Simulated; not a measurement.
# S8Mo6Yb, r2SCAN: a self-consistent calculation at fixed positions

Program: an electronic-structure code (development build), plane waves with its own PAW datasets. The cell is a slab in vacuum. It was generated, and needn't be a real material.

## Input

Lengths are in Å, energies in eV and positions fractional. Keys for the starting density, mixing and convergence are left out.

```yaml
crystal:
  lattice:
    - [8.725191, 0.0, 0.0]
    - [4.54287, -7.800329, 0.0]
    - [0.0, 0.0, 20.14015759]
  atoms:
    - { symbol: S, position: [0.019483, 0.036728, 0.52188925] }
    - { symbol: S, position: [0.694673, 0.707443, 0.43718029] }
    - { symbol: S, position: [0.084661, 0.336558, 0.43357087] }
    - { symbol: S, position: [0.335669, 0.683809, 0.43547644] }
    - { symbol: S, position: [0.702712, 0.062421, 0.43745889] }
    - { symbol: S, position: [0.637529, 0.422981, 0.52788869] }
    - { symbol: S, position: [0.393837, 0.03941, 0.53217023] }
    - { symbol: S, position: [0.039744, 0.658909, 0.53579866] }
    - { symbol: Mo, position: [0.386431, 0.187969, 0.42298235] }
    - { symbol: Mo, position: [0.18189, 0.528499, 0.42834605] }
    - { symbol: Mo, position: [0.523531, 0.372499, 0.42204238] }
    - { symbol: Mo, position: [0.352929, 0.542534, 0.54461057] }
    - { symbol: Mo, position: [0.544242, 0.195794, 0.54076637] }
    - { symbol: Mo, position: [0.183325, 0.364289, 0.53943288] }
    - { symbol: Yb, position: [0.681635, 0.69965, 0.57795762] }
kpoints:
  mp_grid: { grid: [3, 3, 1], shift: [0.0, 0.0, 0.0] }
magnetization:
  spin_polarized: false
scf:
  occupations: { method: gaussian, width: 0.0207 }
  lower_state_search: standard
hamiltonian:
  pseudopotentials: { kind: paw }
  xc: r2scan
efield:
  axis: 3
  dipole_correction: true
  amplitude: -0.006
basis:
  ecutwfc: 500
```

## Result

- Free energy: -50852.6137 eV per cell, -3390.1742 eV per atom (its zero depends on the PAW datasets)
- Energy extrapolated to zero smearing: -50852.6122 eV per cell
- Valence electrons: 156
- k-points at the start of the run: 5
- Spin: not polarised

Electrons near each atom are the smooth valence density's integral over a sphere (radii in Å: S 1.32, Mo 1.40, Yb 1.40). The spheres may overlap, only waves up to 11 Å⁻¹ are summed, and the values aren't ionic charges.

| Atom | Electrons |
|---|---|
| S 1 | 4.87 |
| S 2 | 5.00 |
| S 3 | 5.64 |
| S 4 | 5.40 |
| S 5 | 5.39 |
| S 6 | 5.59 |
| S 7 | 5.40 |
| S 8 | 5.54 |
| Mo 9 | 12.86 |
| Mo 10 | 12.90 |
| Mo 11 | 12.80 |
| Mo 12 | 12.91 |
| Mo 13 | 12.68 |
| Mo 14 | 12.84 |
| Yb 15 | 21.94 |

Long-wave Fourier components of the smooth valence density, as the integral over the cell of the density times exp(-iG·r), in electrons:

| h k l | d, Å | Re | Im |
|---|---|---|---|
| 0 0 1 | 20.140 | -143 | -2.08 |
| 0 0 2 | 10.070 | 107 | 1.54 |
| 0 1 0 | 7.800 | -38.0 | -12.6 |
| 1 1 0 | 7.690 | -23.1 | 32.5 |
| 1 0 0 | 7.540 | -38.9 | -14.2 |
| 0 1 1 | 7.274 | 21.7 | 13.0 |
| 0 1 -1 | 7.274 | 47.0 | 11.7 |
| 1 1 1 | 7.184 | 31.9 | -34.7 |
| 1 1 -1 | 7.184 | 8.75 | -25.8 |
| 1 0 1 | 7.061 | 23.8 | 14.6 |
| 1 0 -1 | 7.061 | 45.8 | 13.1 |
| 0 0 3 | 6.713 | -58.7 | 2.78 |
| 0 1 2 | 6.167 | -3.53 | -12.3 |
| 0 1 -2 | 6.167 | -45.5 | -11.1 |

This state isn't known to be the ground state.
